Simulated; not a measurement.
# Ca2BrP, r2SCAN: a self-consistent calculation at fixed positions

Program: an electronic-structure code (development build), plane waves with its own PAW datasets. The cell is a known structure type with other elements put in, at an estimated volume. It was generated, and needn't be a real material.

## Input

Lengths are in Å, energies in eV and positions fractional. Keys for the starting density, mixing and convergence are left out.

```yaml
crystal:
  lattice:
    - [4.195877, 0.0, 0.0]
    - [-2.097938, 3.633736, 0.0]
    - [-2.097938, 1.211245, 7.200816]
  atoms:
    - { symbol: Ca, position: [0.2297, 0.7703, 0.6891] }
    - { symbol: Ca, position: [0.7703, 0.2297, 0.3109] }
    - { symbol: Br, position: [0.0, 0.0, 0.0] }
    - { symbol: P, position: [0.5, 0.5, 0.5] }
kpoints:
  mp_grid: { grid: [5, 5, 3], shift: [0.5, 0.5, 0.5] }
magnetization:
  spin_polarized: false
scf:
  occupations: { method: cold, width: 0.0754 }
  lower_state_search: "off"
hamiltonian:
  pseudopotentials: { kind: paw }
  xc: r2scan
basis:
  ecutwfc: 500
```

## Result

- Free energy: -7202.4983 eV per cell, -1800.6246 eV per atom (its zero depends on the PAW datasets)
- Energy extrapolated to zero smearing: -7202.4983 eV per cell
- Valence electrons: 32
- k-points at the start of the run: 24
- Spin: not polarised

Electrons near each atom are the smooth valence density's integral over a sphere (radii in Å: Ca 1.40, Br 1.40, P 1.39). The spheres may overlap, only waves up to 11 Å⁻¹ are summed, and the values aren't ionic charges.

| Atom | Electrons |
|---|---|
| Ca 1 | 8.45 |
| Ca 2 | 8.45 |
| Br 3 | 6.11 |
| P 4 | 4.67 |

Long-wave Fourier components of the smooth valence density, as the integral over the cell of the density times exp(-iG·r), in electrons:

| h k l | d, Å | Re | Im |
|---|---|---|---|
| 0 0 1 | 7.201 | -4.95 | 0.00 |
| 0 0 2 | 3.600 | -2.65 | 0.00 |
| 0 1 0 | 3.583 | 2.77 | 0.00 |
| 1 0 0 | 3.583 | 2.77 | 0.00 |
| 1 -1 -1 | 3.583 | 2.77 | 0.00 |
| 0 1 1 | 3.444 | -5.89 | 0.00 |
| 1 0 -1 | 3.444 | -5.89 | 0.00 |
| 1 -1 0 | 3.444 | -5.89 | 0.00 |
| 0 1 -1 | 3.015 | 14.6 | 0.00 |
| 1 0 1 | 3.015 | 14.6 | 0.00 |
| 1 -1 -2 | 3.015 | 14.6 | 0.00 |
| 0 1 2 | 2.781 | 7.27 | 0.00 |
| 1 0 -2 | 2.781 | 7.27 | 0.00 |
| 1 -1 1 | 2.781 | 7.27 | 0.00 |

This state isn't known to be the ground state.
